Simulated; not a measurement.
# Rb2Br2Mo8, r2SCAN: a self-consistent calculation at fixed positions

Program: an electronic-structure code (development build), plane waves with its own PAW datasets. The cell is disordered. It was generated, and needn't be a real material.

## Input

Lengths are in Å, energies in eV and positions fractional. Keys for the starting density, mixing and convergence are left out.

```yaml
crystal:
  lattice:
    - [6.686152, 0.757524, 0.280333]
    - [0.287771, 6.410988, -0.834658]
    - [0.068882, 0.379668, 6.575385]
  atoms:
    - { symbol: Rb, position: [0.111853, 0.410836, 0.500772] }
    - { symbol: Rb, position: [0.861069, 0.123995, 0.136944] }
    - { symbol: Br, position: [0.503796, 0.85504, 0.048194] }
    - { symbol: Br, position: [0.330369, 0.983685, 0.368994] }
    - { symbol: Mo, position: [0.171165, 0.698349, 0.125967] }
    - { symbol: Mo, position: [0.127966, 0.980742, 0.716822] }
    - { symbol: Mo, position: [0.862282, 0.716583, 0.84892] }
    - { symbol: Mo, position: [0.299665, 0.224352, 0.060227] }
    - { symbol: Mo, position: [0.76529, 0.655309, 0.263966] }
    - { symbol: Mo, position: [0.573966, 0.464861, 0.924628] }
    - { symbol: Mo, position: [0.585884, 0.349338, 0.512345] }
    - { symbol: Mo, position: [0.548297, 0.969902, 0.681491] }
kpoints:
  mp_grid: { grid: [3, 3, 3], shift: [0.5, 0.5, 0.5] }
magnetization:
  spin_polarized: false
scf:
  occupations: { method: fermi_dirac }
  lower_state_search: "off"
hamiltonian:
  pseudopotentials: { kind: paw }
  xc: r2scan
basis:
  ecutwfc: 500
```

## Result

- Free energy: -51858.7284 eV per cell, -4321.5607 eV per atom (its zero depends on the PAW datasets)
- Energy extrapolated to zero smearing: -51858.4819 eV per cell
- Valence electrons: 144
- k-points at the start of the run: 14
- Spin: not polarised

Electrons near each atom are the smooth valence density's integral over a sphere (radii in Å: Rb 1.40, Br 1.40, Mo 1.40). The spheres may overlap, only waves up to 11 Å⁻¹ are summed, and the values aren't ionic charges.

| Atom | Electrons |
|---|---|
| Rb 1 | 7.61 |
| Rb 2 | 7.63 |
| Br 3 | 6.68 |
| Br 4 | 6.50 |
| Mo 5 | 12.41 |
| Mo 6 | 12.37 |
| Mo 7 | 12.52 |
| Mo 8 | 12.47 |
| Mo 9 | 12.42 |
| Mo 10 | 12.47 |
| Mo 11 | 12.31 |
| Mo 12 | 12.45 |

Long-wave Fourier components of the smooth valence density, as its integral over the cell times exp(-iG·r), in electrons:

| h k l | d, Å | Re | Im |
|---|---|---|---|
| 1 0 0 | 6.642 | -11.5 | 1.78 |
| 0 0 1 | 6.554 | 16.1 | 2.79 |
| 0 1 0 | 6.377 | 1.80 | 8.63 |
| 1 1 0 | 5.004 | -9.35 | -0.96 |
| 1 0 1 | 4.838 | -0.95 | -8.28 |
| 0 1 -1 | 4.768 | -4.05 | -1.27 |
| 1 0 -1 | 4.510 | 6.45 | 1.55 |
| 0 1 1 | 4.396 | -3.09 | 24.1 |
| 1 -1 0 | 4.280 | 11.7 | -29.8 |
| 1 1 -1 | 3.998 | 1.45 | 1.77 |
| 1 1 1 | 3.957 | 0.75 | 5.35 |
| 1 -1 1 | 3.759 | 19.3 | 3.12 |
| 1 -1 -1 | 3.431 | 5.58 | -6.37 |
| 2 0 0 | 3.321 | -4.25 | -16.9 |

This state isn't known to be the ground state.
